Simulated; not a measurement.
# Ca3Li3Pb3, PBEsol: a self-consistent calculation at fixed positions

Program: an electronic-structure code (development build), plane waves with its own PAW datasets. The cell is strained, with displaced atoms. It was generated, and needn't be a real material.

## Input

Lengths are in Å, energies in eV and positions fractional. Keys for the starting density, mixing and convergence are left out.

```yaml
crystal:
  lattice:
    - [2.489382, 4.317636, -0.015417]
    - [-2.549777, 4.352505, -0.031868]
    - [0.03665, -0.06082, 11.030181]
  atoms:
    - { symbol: Ca, position: [0.972115, 0.014401, 0.332072] }
    - { symbol: Ca, position: [0.008839, 0.966396, 0.666276] }
    - { symbol: Ca, position: [0.973121, 0.992473, 0.989275] }
    - { symbol: Li, position: [0.682108, 0.669065, 0.208991] }
    - { symbol: Li, position: [0.690428, 0.686217, 0.80126] }
    - { symbol: Li, position: [0.243897, 0.354364, 0.497351] }
    - { symbol: Pb, position: [0.273411, 0.355863, 0.149286] }
    - { symbol: Pb, position: [0.334696, 0.281117, 0.850847] }
    - { symbol: Pb, position: [0.671584, 0.677156, 0.492247] }
kpoints:
  mp_grid: { grid: [4, 4, 2], shift: [0.0, 0.0, 0.5] }
magnetization:
  spin_polarized: false
scf:
  occupations: { method: fermi_dirac }
  lower_state_search: "off"
hamiltonian:
  pseudopotentials: { kind: paw }
  xc: pbesol
basis:
  ecutwfc: 420
```

## Result

- Free energy: -41258.8870 eV per cell, -4584.3208 eV per atom (its zero depends on the PAW datasets)
- Energy extrapolated to zero smearing: -41258.8303 eV per cell
- Valence electrons: 81
- k-points at the start of the run: 16
- Spin: not polarised

Electrons near each atom are the smooth valence density's integral over a sphere (radii in Å: Ca 1.40, Li 1.40, Pb 1.40). The spheres may overlap, only waves up to 11 Å⁻¹ are summed, and the values aren't ionic charges.

| Atom | Electrons |
|---|---|
| Ca 1 | 8.39 |
| Ca 2 | 8.38 |
| Ca 3 | 8.41 |
| Li 4 | 2.66 |
| Li 5 | 2.66 |
| Li 6 | 2.71 |
| Pb 7 | 12.11 |
| Pb 8 | 12.15 |
| Pb 9 | 12.17 |

Long-wave Fourier components of the smooth valence density, as its integral over the cell times exp(-iG·r), in electrons:

| h k l | d, Å | Re | Im |
|---|---|---|---|
| 0 0 1 | 11.030 | 1.25 | -0.17 |
| 0 0 2 | 5.515 | 2.76 | 2.49 |
| 0 1 0 | 4.383 | 5.22 | -5.40 |
| 1 1 0 | 4.335 | -4.08 | 7.00 |
| 1 0 0 | 4.330 | 8.14 | -5.85 |
| 0 1 -1 | 4.089 | 0.48 | -20.4 |
| 0 1 1 | 4.058 | 0.60 | -12.2 |
| 1 1 -1 | 4.049 | -1.04 | 14.5 |
| 1 0 1 | 4.031 | 0.93 | -17.1 |
| 1 0 -1 | 4.031 | -0.42 | -13.2 |
| 1 1 1 | 4.019 | -2.36 | 14.3 |
| 0 0 3 | 3.676 | -12.2 | 0.40 |
| 0 1 -2 | 3.450 | -3.71 | 3.70 |
| 1 1 -2 | 3.426 | -2.28 | -5.78 |

This state isn't known to be the ground state.
